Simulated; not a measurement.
# Sn2Zr6, r2SCAN: a self-consistent calculation at fixed positions

Program: an electronic-structure code (development build), plane waves with its own PAW datasets. The cell is strained, with displaced atoms. It was generated, and needn't be a real material.

## Input

Lengths are in Å, energies in eV and positions fractional. Keys for the starting density, mixing and convergence are left out.

```yaml
crystal:
  lattice:
    - [5.627267, -0.179123, -0.069682]
    - [-0.179123, 5.718988, 0.069333]
    - [-0.069682, 0.069333, 5.607724]
  atoms:
    - { symbol: Sn, position: [0.981374, 0.01077, 0.016444] }
    - { symbol: Sn, position: [0.521887, 0.484275, 0.472571] }
    - { symbol: Zr, position: [0.248973, 0.000492, 0.531284] }
    - { symbol: Zr, position: [0.452962, 0.768272, 0.00576] }
    - { symbol: Zr, position: [0.754287, 0.004732, 0.469908] }
    - { symbol: Zr, position: [0.487477, 0.256953, 0.036891] }
    - { symbol: Zr, position: [0.986098, 0.494313, 0.749285] }
    - { symbol: Zr, position: [0.978498, 0.484018, 0.248729] }
kpoints:
  mp_grid: { grid: [3, 3, 3], shift: [0.0, 0.5, 0.5] }
magnetization:
  spin_polarized: false
scf:
  occupations: { method: methfessel_paxton, width: 0.2891 }
  lower_state_search: "off"
hamiltonian:
  pseudopotentials: { kind: paw }
  xc: r2scan
basis:
  ecutwfc: 500
```

## Result

- Free energy: -37249.6713 eV per cell, -4656.2089 eV per atom (its zero depends on the PAW datasets)
- Energy extrapolated to zero smearing: -37249.6636 eV per cell
- Valence electrons: 100
- k-points at the start of the run: 14
- Spin: not polarised

Electrons near each atom are the smooth valence density's integral over a sphere (radii in Å: Sn 1.40, Zr 1.40). The spheres may overlap, only waves up to 11 Å⁻¹ are summed, and the values aren't ionic charges.

| Atom | Electrons |
|---|---|
| Sn 1 | 12.46 |
| Sn 2 | 12.49 |
| Zr 3 | 10.07 |
| Zr 4 | 10.06 |
| Zr 5 | 10.12 |
| Zr 6 | 10.12 |
| Zr 7 | 10.07 |
| Zr 8 | 10.15 |

Long-wave Fourier components of the smooth valence density, as its integral over the cell times exp(-iG·r), in electrons:

| h k l | d, Å | Re | Im |
|---|---|---|---|
| 0 1 0 | 5.709 | 0.77 | -3.69 |
| 1 0 0 | 5.618 | 0.67 | 1.57 |
| 0 0 1 | 5.605 | 0.23 | -5.76 |
| 1 -1 0 | 4.136 | 1.80 | -1.84 |
| 0 1 1 | 4.047 | 2.64 | 1.48 |
| 1 0 -1 | 4.016 | 0.86 | -5.90 |
| 0 1 -1 | 3.954 | 7.34 | -0.06 |
| 1 0 1 | 3.922 | 7.97 | -0.32 |
| 1 1 0 | 3.885 | 6.30 | -2.53 |
| 1 -1 -1 | 3.384 | -2.98 | 5.88 |
| 1 -1 1 | 3.275 | -0.56 | 0.88 |
| 1 1 -1 | 3.193 | -2.35 | 3.22 |
| 1 1 1 | 3.192 | 3.56 | -1.83 |
| 0 2 0 | 2.855 | 26.8 | 3.35 |

This state isn't known to be the ground state.
